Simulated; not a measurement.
# PtF6Zn, PBE: a self-consistent calculation at fixed positions

Program: an electronic-structure code (development build), plane waves with its own PAW datasets. The cell matches entry 1536605 of the Crystallography Open Database, at 0.974 times its volume per atom.

## Input

Lengths are in Å, energies in eV and positions fractional. Keys for the starting density, mixing and convergence are left out.

```yaml
crystal:
  lattice:
    - [2.46793, 4.274573, 0.0]
    - [-2.46793, 4.274573, 0.0]
    - [0.0, -2.849716, 4.565839]
  atoms:
    - { symbol: Pt, position: [0.0, 0.0, 0.0] }
    - { symbol: F, position: [0.234, 0.644, 0.745] }
    - { symbol: F, position: [0.867, 0.234, 0.745] }
    - { symbol: F, position: [0.644, 0.867, 0.745] }
    - { symbol: F, position: [0.766, 0.356, 0.255] }
    - { symbol: F, position: [0.133, 0.766, 0.255] }
    - { symbol: F, position: [0.356, 0.133, 0.255] }
    - { symbol: Zn, position: [0.5, 0.5, 0.5] }
kpoints:
  mp_grid: { grid: [5, 5, 4], shift: [0.5, 0.5, 0.0] }
magnetization:
  spin_polarized: false
scf:
  occupations: { method: fermi_dirac, width: 0.1271 }
  lower_state_search: "off"
hamiltonian:
  pseudopotentials: { kind: paw }
  xc: pbe
basis:
  ecutwfc: 420
```

## Result

- Free energy: -20688.2888 eV per cell, -2586.0361 eV per atom (its zero depends on the PAW datasets)
- Energy extrapolated to zero smearing: -20688.2887 eV per cell
- Valence electrons: 72
- k-points at the start of the run: 51
- Spin: not polarised

Electrons near each atom are the smooth valence density's integral over a sphere (radii in Å: Pt 1.40, F 0.96, Zn 1.40). The spheres may overlap, only waves up to 11 Å⁻¹ are summed, and the values aren't ionic charges.

| Atom | Electrons |
|---|---|
| Pt 1 | 18.22 |
| F 2 | 6.80 |
| F 3 | 6.80 |
| F 4 | 6.80 |
| F 5 | 6.80 |
| F 6 | 6.80 |
| F 7 | 6.80 |
| Zn 8 | 12.13 |

Long-wave Fourier components of the smooth valence density, as its integral over the cell times exp(-iG·r), in electrons:

| h k l | d, Å | Re | Im |
|---|---|---|---|
| 0 0 1 | 4.566 | 2.81 | 0.00 |
| 0 1 0 | 4.080 | 5.47 | 0.00 |
| 1 0 0 | 4.080 | 5.47 | 0.00 |
| 1 1 -1 | 4.080 | 5.47 | 0.00 |
| 0 1 -1 | 3.626 | 27.5 | 0.00 |
| 1 0 -1 | 3.626 | 27.5 | 0.00 |
| 1 1 0 | 3.626 | 27.5 | 0.00 |
| 0 1 1 | 2.673 | 11.8 | 0.00 |
| 1 0 1 | 2.673 | 11.8 | 0.00 |
| 1 1 -2 | 2.673 | 11.8 | 0.00 |
| 1 2 -1 | 2.468 | 3.22 | 0.00 |
| 1 -1 0 | 2.468 | 3.22 | 0.00 |
| 2 1 -1 | 2.468 | 3.22 | 0.00 |
| 0 1 -2 | 2.307 | -0.87 | 0.00 |

This state isn't known to be the ground state.
